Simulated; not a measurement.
# Sb2Tm6Fe, r2SCAN: a self-consistent calculation at fixed positions

Program: an electronic-structure code (development build), plane waves with its own PAW datasets. The cell matches entry 1531863 of the Crystallography Open Database, at 0.974 times its volume per atom.

## Input

Lengths are in Å, energies in eV and positions fractional. Keys for the starting density, mixing and convergence are left out.

```yaml
crystal:
  lattice:
    - [7.926312, 0.0, 0.0]
    - [-3.963156, 6.864392, 0.0]
    - [0.0, 0.0, 4.077635]
  atoms:
    - { symbol: Sb, position: [0.3333, 0.6667, 0.0] }
    - { symbol: Sb, position: [0.6667, 0.3333, 0.0] }
    - { symbol: Tm, position: [0.242, 0.0, 0.0] }
    - { symbol: Tm, position: [0.758, 0.758, 0.0] }
    - { symbol: Tm, position: [0.0, 0.242, 0.0] }
    - { symbol: Tm, position: [0.597, 0.0, 0.5] }
    - { symbol: Tm, position: [0.403, 0.403, 0.5] }
    - { symbol: Tm, position: [0.0, 0.597, 0.5] }
    - { symbol: Fe, position: [0.0, 0.0, 0.5] }
kpoints:
  mp_grid: { grid: [3, 3, 5], shift: [0.0, 0.0, 0.0] }
magnetization:
  spin_polarized: false
scf:
  occupations: { method: methfessel_paxton, width: 0.0364 }
  lower_state_search: standard
hamiltonian:
  pseudopotentials: { kind: paw }
  xc: r2scan
basis:
  ecutwfc: 500
```

## Result

- Free energy: -95019.2133 eV per cell, -10557.6904 eV per atom (its zero depends on the PAW datasets)
- Energy extrapolated to zero smearing: -95019.2137 eV per cell
- Valence electrons: 184
- k-points at the start of the run: 12
- Spin: not polarised

Electrons near each atom are the smooth valence density's integral over a sphere (radii in Å: Sb 1.40, Tm 1.40, Fe 1.40). The spheres may overlap, only waves up to 11 Å⁻¹ are summed, and the values aren't ionic charges.

| Atom | Electrons |
|---|---|
| Sb 1 | 13.44 |
| Sb 2 | 13.44 |
| Tm 3 | 20.97 |
| Tm 4 | 20.98 |
| Tm 5 | 20.97 |
| Tm 6 | 20.90 |
| Tm 7 | 20.89 |
| Tm 8 | 20.90 |
| Fe 9 | 15.63 |

Long-wave Fourier components of the smooth valence density, as its integral over the cell times exp(-iG·r), in electrons:

| h k l | d, Å | Re | Im |
|---|---|---|---|
| 0 1 0 | 6.864 | 11.4 | 0.00 |
| 1 0 0 | 6.864 | 11.4 | 0.00 |
| 1 -1 0 | 6.864 | 11.4 | 0.00 |
| 0 0 1 | 4.078 | 8.82 | 0.00 |
| 1 1 0 | 3.963 | -4.52 | 3.38 |
| 1 -2 0 | 3.963 | -4.52 | 3.38 |
| 2 -1 0 | 3.963 | -4.52 | -3.38 |
| 0 1 1 | 3.506 | 7.18 | 0.00 |
| 0 1 -1 | 3.506 | 7.18 | 0.00 |
| 1 0 1 | 3.506 | 7.18 | 0.00 |
| 1 0 -1 | 3.506 | 7.18 | 0.00 |
| 1 -1 1 | 3.506 | 7.17 | 0.00 |
| 1 -1 -1 | 3.506 | 7.17 | 0.00 |
| 0 2 0 | 3.432 | 14.2 | 0.00 |

This state isn't known to be the ground state.
